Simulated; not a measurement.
# Sb2, PBE: a self-consistent calculation at fixed positions

Program: an electronic-structure code (development build), plane waves with its own PAW datasets. The system is an isolated atom, molecule or cluster in a periodic box.

## Input

Lengths are in Å, energies in eV and positions fractional. Keys for the starting density, mixing and convergence are left out.

```yaml
crystal:
  lattice:
    - [14.169263, 0.0, 0.0]
    - [0.0, 10.624403, 0.0]
    - [0.0, 0.0, 11.220568]
  atoms:
    - { symbol: Sb, position: [0.913056, 0.476776, 0.864637] }
    - { symbol: Sb, position: [0.119769, 0.647962, 0.737195] }
kpoints:
  mp_grid: { grid: [1, 1, 1], shift: [0.0, 0.0, 0.0] }
magnetization:
  spin_polarized: false
scf:
  occupations: { method: methfessel_paxton, width: 0.0622 }
  lower_state_search: "off"
hamiltonian:
  pseudopotentials: { kind: paw }
  xc: pbe
basis:
  ecutwfc: 420
```

## Result

- Free energy: -12963.3446 eV per cell, -6481.6723 eV per atom (its zero depends on the PAW datasets)
- Energy extrapolated to zero smearing: -12963.3446 eV per cell
- Valence electrons: 30
- k-points at the start of the run: 1
- Spin: not polarised

Electrons near each atom are the smooth valence density's integral over a sphere (radii in Å: Sb 1.40). The spheres may overlap, only waves up to 11 Å⁻¹ are summed, and the values aren't ionic charges.

| Atom | Electrons |
|---|---|
| Sb 1 | 12.75 |
| Sb 2 | 12.75 |

Long-wave Fourier components of the smooth valence density, as its integral over the cell times exp(-iG·r), in electrons:

| h k l | d, Å | Re | Im |
|---|---|---|---|
| 1 0 0 | 14.169 | 23.1 | -2.39 |
| 0 0 1 | 11.221 | 8.27 | 25.0 |
| 0 1 0 | 10.624 | -22.6 | 9.32 |
| 1 0 1 | 8.796 | 11.0 | 24.5 |
| 1 0 -1 | 8.796 | 2.99 | -13.6 |
| 1 1 0 | 8.500 | -9.22 | 4.98 |
| 1 -1 0 | 8.500 | -26.2 | -7.79 |
| 0 1 1 | 7.715 | -17.5 | -20.3 |
| 0 1 -1 | 7.715 | 1.16 | 16.1 |
| 2 0 0 | 7.085 | 7.15 | -1.50 |
| 1 1 1 | 6.776 | -13.6 | -12.8 |
| 1 1 -1 | 6.776 | -0.04 | -0.21 |
| 1 -1 1 | 6.776 | -0.79 | -25.2 |
| 1 -1 -1 | 6.776 | -13.1 | 18.8 |

This state isn't known to be the ground state.
